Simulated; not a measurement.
# BiF4, B3LYP: a self-consistent calculation at fixed positions

Program: an electronic-structure code (development build), plane waves with its own PAW datasets. The system is an isolated atom, molecule or cluster in a periodic box.

## Input

Lengths are in Å, energies in eV and positions fractional. Keys for the starting density, mixing and convergence are left out.

```yaml
crystal:
  lattice:
    - [12.755191, 0.0, 0.0]
    - [0.0, 12.755191, 0.0]
    - [0.0, 0.0, 12.755191]
  atoms:
    - { symbol: Bi, position: [0.5, 0.5, 0.5] }
    - { symbol: F, position: [0.593361961, 0.593361961, 0.593361961] }
    - { symbol: F, position: [0.593361961, 0.406638039, 0.406638039] }
    - { symbol: F, position: [0.406638039, 0.593361961, 0.406638039] }
    - { symbol: F, position: [0.406638039, 0.406638039, 0.593361961] }
kpoints:
  mp_grid: { grid: [1, 1, 1], shift: [0, 0, 0] }
magnetization:
  spin_polarized: false
scf:
  occupations: { method: fermi_dirac }
hamiltonian:
  pseudopotentials: { kind: paw }
  xc: b3lyp
total_charge: 1
basis:
  ecutwfc: 420
```

## Result

- Free energy: -15642.4415 eV per cell, -3128.4883 eV per atom (its zero depends on the PAW datasets)
- Valence electrons: 42
- k-points at the start of the run: 1
- Spin: not polarised

Electrons near each atom are the smooth valence density's integral over a sphere (radii in Å: Bi 1.40, F 0.96). The spheres may overlap, only waves up to 11 Å⁻¹ are summed, and the values aren't ionic charges.

| Atom | Electrons |
|---|---|
| Bi 1 | 12.60 |
| F 2 | 6.55 |
| F 3 | 6.55 |
| F 4 | 6.55 |
| F 5 | 6.55 |

Long-wave Fourier components of the smooth valence density, as its integral over the cell times exp(-iG·r), in electrons:

| h k l | d, Å | Re | Im |
|---|---|---|---|
| 0 0 1 | 12.755 | -36.4 | 0.00 |
| 0 1 0 | 12.755 | -36.4 | 0.00 |
| 1 0 0 | 12.755 | -36.4 | 0.00 |
| 0 1 1 | 9.019 | 31.7 | 0.00 |
| 0 1 -1 | 9.019 | 31.7 | 0.00 |
| 1 0 1 | 9.019 | 31.7 | 0.00 |
| 1 0 -1 | 9.019 | 31.7 | 0.00 |
| 1 1 0 | 9.019 | 31.7 | 0.00 |
| 1 -1 0 | 9.019 | 31.7 | 0.00 |
| 1 1 1 | 7.364 | -27.9 | -4.58 |
| 1 1 -1 | 7.364 | -27.9 | 4.58 |
| 1 -1 1 | 7.364 | -27.9 | 4.58 |
| 1 -1 -1 | 7.364 | -27.9 | -4.58 |
| 0 0 2 | 6.378 | 22.2 | 0.00 |

This state isn't known to be the ground state.
